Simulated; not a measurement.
# Ba2F12Cr2Mo, r2SCAN +U: a self-consistent calculation at fixed positions

Program: an electronic-structure code (development build), plane waves with its own PAW datasets. The cell is a crystal's, with a point defect. It was generated, and needn't be a real material.

## Input

Lengths are in Å, energies in eV and positions fractional. Keys for the starting density, mixing and convergence are left out.

```yaml
crystal:
  lattice:
    - [3.858218, 2.212338, 2.535384]
    - [-3.78012, -2.185337, 4.926477]
    - [3.841138, -6.625519, 0.016084]
  atoms:
    - { symbol: Ba, position: [0.504415, 0.512925, 0.987403] }
    - { symbol: Ba, position: [0.521963, 0.009437, 0.496179] }
    - { symbol: F, position: [0.261724, 0.063184, 0.183331] }
    - { symbol: F, position: [0.250069, 0.593631, 0.678319] }
    - { symbol: F, position: [0.262947, 0.582475, 0.331502] }
    - { symbol: F, position: [0.274355, 0.074346, 0.821235] }
    - { symbol: F, position: [0.891759, 0.248109, 0.009193] }
    - { symbol: F, position: [0.870224, 0.768313, 0.490441] }
    - { symbol: F, position: [0.715343, 0.418439, 0.323293] }
    - { symbol: F, position: [0.746456, 0.930557, 0.819361] }
    - { symbol: F, position: [0.085533, 0.747486, 0.001691] }
    - { symbol: F, position: [0.093763, 0.239265, 0.4973] }
    - { symbol: F, position: [0.730573, 0.914735, 0.175938] }
    - { symbol: F, position: [0.728206, 0.426364, 0.683606] }
    - { symbol: Cr, position: [0.000231, 0.012836, 0.994983], spin: 3.0 }
    - { symbol: Cr, position: [0.000837, 0.497992, 0.474628], spin: -3.0 }
    - { symbol: Mo, position: [0.507626, 0.496007, 0.479458], spin: 2.0 }
kpoints:
  mp_grid: { grid: [4, 3, 3], shift: [0.0, 0.5, 0.5] }
magnetization:
  spin_polarized: true
scf:
  occupations: { method: fermi_dirac }
hamiltonian:
  pseudopotentials: { kind: paw }
  xc: r2scan
  hubbard:
    projectors: all-electron-ortho-atomic
    sites:
      - { species: Cr, l: d, u_eff: 6.49 }
      - { species: Mo, l: d, u_eff: 3.07 }
total_charge: -2
basis:
  ecutwfc: 500
```

## Result

- Free energy: -33368.1426 eV per cell, -1962.8319 eV per atom (its zero depends on the PAW datasets)
- Energy extrapolated to zero smearing: -33368.1079 eV per cell
- Valence electrons: 148
- k-points at the start of the run: 19
- Spin: collinear
- Total spin moment of the cell: about 2.6 μB

Electrons near each atom are the smooth valence density's integral over a sphere (radii in Å: Ba 1.40, F 0.96, Cr 1.40, Mo 1.40). The spheres may overlap, only waves up to 11 Å⁻¹ are summed, and the values aren't ionic charges. The spin moments are the program's own, from other spheres that don't overlap.

| Atom | Electrons | Spin moment, μB |
|---|---|---|
| Ba 1 | 7.29 | 0.00 |
| Ba 2 | 7.39 | -0.01 |
| F 3 | 6.77 | 0.00 |
| F 4 | 6.80 | -0.01 |
| F 5 | 7.00 | 0.01 |
| F 6 | 6.77 | 0.00 |
| F 7 | 6.84 | 0.02 |
| F 8 | 6.79 | 0.05 |
| F 9 | 7.03 | 0.04 |
| F 10 | 6.79 | 0.00 |
| F 11 | 6.79 | 0.00 |
| F 12 | 6.81 | 0.04 |
| F 13 | 6.77 | -0.01 |
| F 14 | 6.82 | 0.02 |
| Cr 15 | 14.70 | 2.49 |
| Cr 16 | 14.87 | -2.77 |
| Mo 17 | 13.94 | 1.26 |

Long-wave Fourier components of the smooth valence density, as its integral over the cell times exp(-iG·r), in electrons:

| h k l | d, Å | Re | Im |
|---|---|---|---|
| 0 0 1 | 7.658 | -12.8 | -3.39 |
| 0 1 0 | 6.442 | -9.73 | 0.12 |
| 1 0 0 | 5.010 | 15.0 | 3.21 |
| 0 1 1 | 4.934 | 40.3 | 2.98 |
| 0 1 -1 | 4.925 | 40.1 | -2.42 |
| 1 -1 0 | 4.420 | 10.9 | 0.35 |
| 1 0 1 | 4.203 | 11.4 | -0.70 |
| 1 0 -1 | 4.182 | 10.8 | -0.52 |
| 1 -1 1 | 3.834 | 13.6 | -0.31 |
| 0 0 2 | 3.829 | 33.7 | 8.25 |
| 1 -1 -1 | 3.822 | 13.2 | -0.49 |
| 1 1 0 | 3.611 | 10.3 | -0.26 |
| 0 1 2 | 3.294 | -7.71 | -6.95 |
| 0 1 -2 | 3.289 | -8.45 | 4.25 |

This state isn't known to be the ground state.
